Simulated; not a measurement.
# Cl4Ga4Pt4, r2SCAN: a self-consistent calculation at fixed positions

Program: an electronic-structure code (development build), plane waves with its own PAW datasets. The cell is a known structure type with other elements put in, at an estimated volume. It was generated, and needn't be a real material.

## Input

Lengths are in Å, energies in eV and positions fractional. Keys for the starting density, mixing and convergence are left out.

```yaml
crystal:
  lattice:
    - [7.175632, 0.0, 0.0]
    - [0.0, 4.423841, 0.0]
    - [0.0, 0.0, 7.586154]
  atoms:
    - { symbol: Cl, position: [0.0088, 0.25, 0.6911] }
    - { symbol: Cl, position: [0.4912, 0.75, 0.1911] }
    - { symbol: Cl, position: [0.5088, 0.25, 0.8089] }
    - { symbol: Cl, position: [0.9912, 0.75, 0.3089] }
    - { symbol: Ga, position: [0.1704, 0.25, 0.0788] }
    - { symbol: Ga, position: [0.3296, 0.75, 0.5788] }
    - { symbol: Ga, position: [0.6704, 0.25, 0.4212] }
    - { symbol: Ga, position: [0.8296, 0.75, 0.9212] }
    - { symbol: Pt, position: [0.2983, 0.25, 0.4014] }
    - { symbol: Pt, position: [0.2017, 0.75, 0.9014] }
    - { symbol: Pt, position: [0.7983, 0.25, 0.0986] }
    - { symbol: Pt, position: [0.7017, 0.75, 0.5986] }
kpoints:
  mp_grid: { grid: [3, 4, 3], shift: [0.5, 0.5, 0.5] }
magnetization:
  spin_polarized: false
scf:
  occupations: { method: fermi_dirac }
  lower_state_search: "off"
hamiltonian:
  pseudopotentials: { kind: paw }
  xc: r2scan
basis:
  ecutwfc: 500
```

## Result

- Free energy: -69643.7010 eV per cell, -5803.6417 eV per atom (its zero depends on the PAW datasets)
- Energy extrapolated to zero smearing: -69643.6136 eV per cell
- Valence electrons: 152
- k-points at the start of the run: 8
- Spin: not polarised

Electrons near each atom are the smooth valence density's integral over a sphere (radii in Å: Cl 1.28, Ga 1.40, Pt 1.40). The spheres may overlap, only waves up to 11 Å⁻¹ are summed, and the values aren't ionic charges.

| Atom | Electrons |
|---|---|
| Cl 1 | 6.13 |
| Cl 2 | 6.13 |
| Cl 3 | 6.13 |
| Cl 4 | 6.13 |
| Ga 5 | 11.84 |
| Ga 6 | 11.84 |
| Ga 7 | 11.84 |
| Ga 8 | 11.84 |
| Pt 9 | 16.86 |
| Pt 10 | 16.86 |
| Pt 11 | 16.86 |
| Pt 12 | 16.86 |

Long-wave Fourier components of the smooth valence density, as its integral over the cell times exp(-iG·r), in electrons:

| h k l | d, Å | Re | Im |
|---|---|---|---|
| 1 0 1 | 5.213 | 25.5 | 0.00 |
| 1 0 -1 | 5.213 | 25.5 | 0.00 |
| 0 1 1 | 3.821 | -32.4 | 0.00 |
| 0 1 -1 | 3.821 | 32.4 | 0.00 |
| 0 0 2 | 3.793 | 25.7 | 0.00 |
| 2 0 0 | 3.588 | -44.9 | 0.00 |
| 1 1 1 | 3.373 | 8.12 | 0.00 |
| 1 1 -1 | 3.373 | 8.12 | 0.00 |
| 1 -1 1 | 3.373 | -8.12 | 0.00 |
| 1 -1 -1 | 3.373 | -8.12 | 0.00 |
| 1 0 2 | 3.353 | 14.5 | 0.00 |
| 1 0 -2 | 3.353 | -14.5 | 0.00 |
| 2 0 1 | 3.243 | 2.10 | 0.00 |
| 2 0 -1 | 3.243 | -2.10 | 0.00 |

This state isn't known to be the ground state.
